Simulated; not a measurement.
# Ta3AgC2, PBE: a self-consistent calculation at fixed positions

Program: an electronic-structure code (development build), plane waves with its own PAW datasets. The cell is a crystal's, with a point defect. It was generated, and needn't be a real material.

## Input

Lengths are in Å, energies in eV and positions fractional. Keys for the starting density, mixing and convergence are left out.

```yaml
crystal:
  lattice:
    - [4.840917, 2.703895, 0.105681]
    - [-1.56266, 2.615596, -0.012138]
    - [3.295606, 0.075994, 5.05948]
  atoms:
    - { symbol: Ta, position: [0.089898, 0.644405, 0.224607] }
    - { symbol: Ta, position: [0.55572, 0.129033, 0.246576] }
    - { symbol: Ag, position: [0.451057, 0.917422, 0.774764] }
    - { symbol: Ta, position: [0.977699, 0.411605, 0.721497] }
    - { symbol: C, position: [0.002332, 0.013834, 0.001903] }
    - { symbol: C, position: [0.499208, 0.412428, 0.985297] }
kpoints:
  mp_grid: { grid: [4, 6, 4], shift: [0.0, 0.5, 0.5] }
magnetization:
  spin_polarized: false
scf:
  occupations: { method: cold, width: 0.0574 }
  lower_state_search: "off"
hamiltonian:
  pseudopotentials: { kind: paw }
  xc: pbe
basis:
  ecutwfc: 420
```

## Result

- Free energy: -37886.4189 eV per cell, -6314.4032 eV per atom (its zero depends on the PAW datasets)
- Energy extrapolated to zero smearing: -37886.4189 eV per cell
- Valence electrons: 66
- k-points at the start of the run: 48
- Spin: not polarised

Electrons near each atom are the smooth valence density's integral over a sphere (radii in Å: Ta 1.40, Ag 1.40, C 1.06). The spheres may overlap, only waves up to 11 Å⁻¹ are summed, and the values aren't ionic charges.

| Atom | Electrons |
|---|---|
| Ta 1 | 11.57 |
| Ta 2 | 11.35 |
| Ag 3 | 18.76 |
| Ta 4 | 11.23 |
| C 5 | 4.05 |
| C 6 | 4.30 |

Long-wave Fourier components of the smooth valence density, as its integral over the cell times exp(-iG·r), in electrons:

| h k l | d, Å | Re | Im |
|---|---|---|---|
| 0 0 1 | 4.998 | 9.07 | 6.20 |
| 1 0 1 | 4.926 | -1.39 | -6.67 |
| 1 0 0 | 4.768 | -6.45 | -5.41 |
| 0 1 -1 | 2.919 | 4.72 | -3.83 |
| 0 1 0 | 2.908 | 6.08 | 1.78 |
| 1 0 2 | 2.905 | 6.77 | -3.86 |
| 1 0 -1 | 2.808 | -3.71 | 3.83 |
| 2 0 1 | 2.770 | -12.1 | 8.19 |
| 1 -1 1 | 2.702 | -6.85 | -7.08 |
| 1 1 0 | 2.637 | -10.8 | -0.39 |
| 0 0 2 | 2.499 | -21.1 | -0.13 |
| 2 0 2 | 2.463 | -17.9 | 0.75 |
| 1 -1 2 | 2.402 | 25.1 | -0.69 |
| 2 0 0 | 2.384 | 22.1 | -0.12 |

This state isn't known to be the ground state.
